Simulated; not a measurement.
# GeTe, r2SCAN: a self-consistent calculation at fixed positions

Program: an electronic-structure code (development build), plane waves with its own PAW datasets. The cell is a known structure type with other elements put in, at an estimated volume. It was generated, and needn't be a real material.

## Input

Lengths are in Å, energies in eV and positions fractional. Keys for the starting density, mixing and convergence are left out.

```yaml
crystal:
  lattice:
    - [3.572748, 0.0, 0.0]
    - [-1.786374, 3.094098, 0.0]
    - [-1.786374, 1.031366, 4.390249]
  atoms:
    - { symbol: Ge, position: [0.5, 0.5, 0.5] }
    - { symbol: Te, position: [0.0, 0.0, 0.0] }
kpoints:
  mp_grid: { grid: [6, 6, 4], shift: [0.5, 0.5, 0.0] }
magnetization:
  spin_polarized: false
scf:
  occupations: { method: fermi_dirac }
  lower_state_search: "off"
hamiltonian:
  pseudopotentials: { kind: paw }
  xc: r2scan
basis:
  ecutwfc: 500
```

## Result

- Free energy: -11296.8922 eV per cell, -5648.4461 eV per atom (its zero depends on the PAW datasets)
- Energy extrapolated to zero smearing: -11296.8741 eV per cell
- Valence electrons: 30
- k-points at the start of the run: 45
- Spin: not polarised

Electrons near each atom are the smooth valence density's integral over a sphere (radii in Å: Ge 1.40, Te 1.40). The spheres may overlap, only waves up to 11 Å⁻¹ are summed, and the values aren't ionic charges.

| Atom | Electrons |
|---|---|
| Ge 1 | 12.63 |
| Te 2 | 14.08 |

Long-wave Fourier components of the smooth valence density, as the integral over the cell of the density times exp(-iG·r), in electrons:

| h k l | d, Å | Re | Im |
|---|---|---|---|
| 0 0 1 | 4.390 | 0.73 | 0.00 |
| 1 0 0 | 3.012 | -0.24 | 0.00 |
| 1 -1 -1 | 3.012 | -0.23 | 0.00 |
| 0 1 0 | 3.012 | -0.24 | 0.00 |
| 1 0 -1 | 2.800 | 18.0 | 0.00 |
| 1 -1 0 | 2.800 | 18.0 | 0.00 |
| 0 1 1 | 2.800 | 18.0 | 0.00 |
| 1 0 1 | 2.255 | 14.9 | 0.00 |
| 1 -1 -2 | 2.255 | 14.9 | 0.00 |
| 0 1 -1 | 2.255 | 14.9 | 0.00 |
| 0 0 2 | 2.195 | 14.5 | 0.00 |
| 1 0 -2 | 2.006 | -1.32 | 0.00 |
| 1 -1 1 | 2.006 | -1.33 | 0.00 |
| 0 1 2 | 2.006 | -1.32 | 0.00 |

This state isn't known to be the ground state.
